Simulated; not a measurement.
# Bi4Pr2Au2, PBE +U: a self-consistent calculation at fixed positions

Program: an electronic-structure code (development build), plane waves with its own PAW datasets. The cell matches entry 1561801 of the Crystallography Open Database, at 1.019 times its volume per atom.

## Input

Lengths are in Å, energies in eV and positions fractional. Keys for the starting density, mixing and convergence are left out.

```yaml
crystal:
  lattice:
    - [4.65006286, 0.0, 0.0]
    - [0.0, 4.65006286, 0.0]
    - [0.0, 0.0, 9.92528675]
  atoms:
    - { symbol: Bi, position: [0.25, 0.25, 0.81824] }
    - { symbol: Bi, position: [0.75, 0.75, 0.18176] }
    - { symbol: Pr, position: [0.75, 0.75, 0.7625], spin: 2.0 }
    - { symbol: Pr, position: [0.25, 0.25, 0.2375], spin: -2.0 }
    - { symbol: Bi, position: [0.75, 0.25, 0.5] }
    - { symbol: Bi, position: [0.25, 0.75, 0.5] }
    - { symbol: Au, position: [0.75, 0.25, 0.0] }
    - { symbol: Au, position: [0.25, 0.75, 0.0] }
kpoints:
  mp_grid: { grid: [4, 4, 2], shift: [0.0, 0.0, 0.0] }
magnetization:
  spin_polarized: true
scf:
  occupations: { method: fermi_dirac }
hamiltonian:
  pseudopotentials: { kind: paw }
  xc: pbe
  hubbard:
    projectors: all-electron-ortho-atomic
    sites: [{ species: Pr, l: f, u_eff: 5.24 }]
basis:
  ecutwfc: 420
```

## Result

- Free energy: -89757.2976 eV per cell, -11219.6622 eV per atom (its zero depends on the PAW datasets)
- Energy extrapolated to zero smearing: -89757.2445 eV per cell
- Valence electrons: 124
- k-points at the start of the run: 20 (the crystal's symmetry wasn't imposed)
- Spin: collinear
- Total spin moment of the cell: about 0.0 μB

Electrons near each atom are the smooth valence density's integral over a sphere (radii in Å: Bi 1.40, Pr 1.40, Au 1.40). The spheres may overlap, only waves up to 11 Å⁻¹ are summed, and the values aren't ionic charges. The spin moments are the program's own, from other spheres that don't overlap.

| Atom | Electrons | Spin moment, μB |
|---|---|---|
| Bi 1 | 12.92 | -0.01 |
| Bi 2 | 12.92 | 0.01 |
| Pr 3 | 10.36 | 2.04 |
| Pr 4 | 10.36 | -2.04 |
| Bi 5 | 12.86 | 0.00 |
| Bi 6 | 12.86 | 0.00 |
| Au 7 | 17.87 | 0.00 |
| Au 8 | 17.87 | 0.00 |

Long-wave Fourier components of the smooth valence density, as its integral over the cell times exp(-iG·r), in electrons:

| h k l | d, Å | Re | Im |
|---|---|---|---|
| 0 0 1 | 9.925 | 21.7 | 0.00 |
| 0 0 2 | 4.963 | 21.5 | 0.00 |
| 0 1 1 | 4.211 | 3.07 | 0.00 |
| 0 1 -1 | 4.211 | -3.07 | 0.00 |
| 1 0 1 | 4.211 | 3.07 | 0.00 |
| 1 0 -1 | 4.211 | -3.07 | 0.00 |
| 0 1 2 | 3.393 | 11.4 | 0.00 |
| 0 1 -2 | 3.393 | -11.4 | 0.00 |
| 1 0 2 | 3.393 | 11.4 | 0.00 |
| 1 0 -2 | 3.393 | -11.4 | 0.00 |
| 0 0 3 | 3.308 | -11.7 | 0.00 |
| 1 1 0 | 3.288 | 12.9 | 0.00 |
| 1 -1 0 | 3.288 | -12.9 | 0.00 |
| 1 1 1 | 3.121 | 0.05 | 0.00 |

This state isn't known to be the ground state. An open f shell has many self-consistent states, and a run often ends in a higher one.
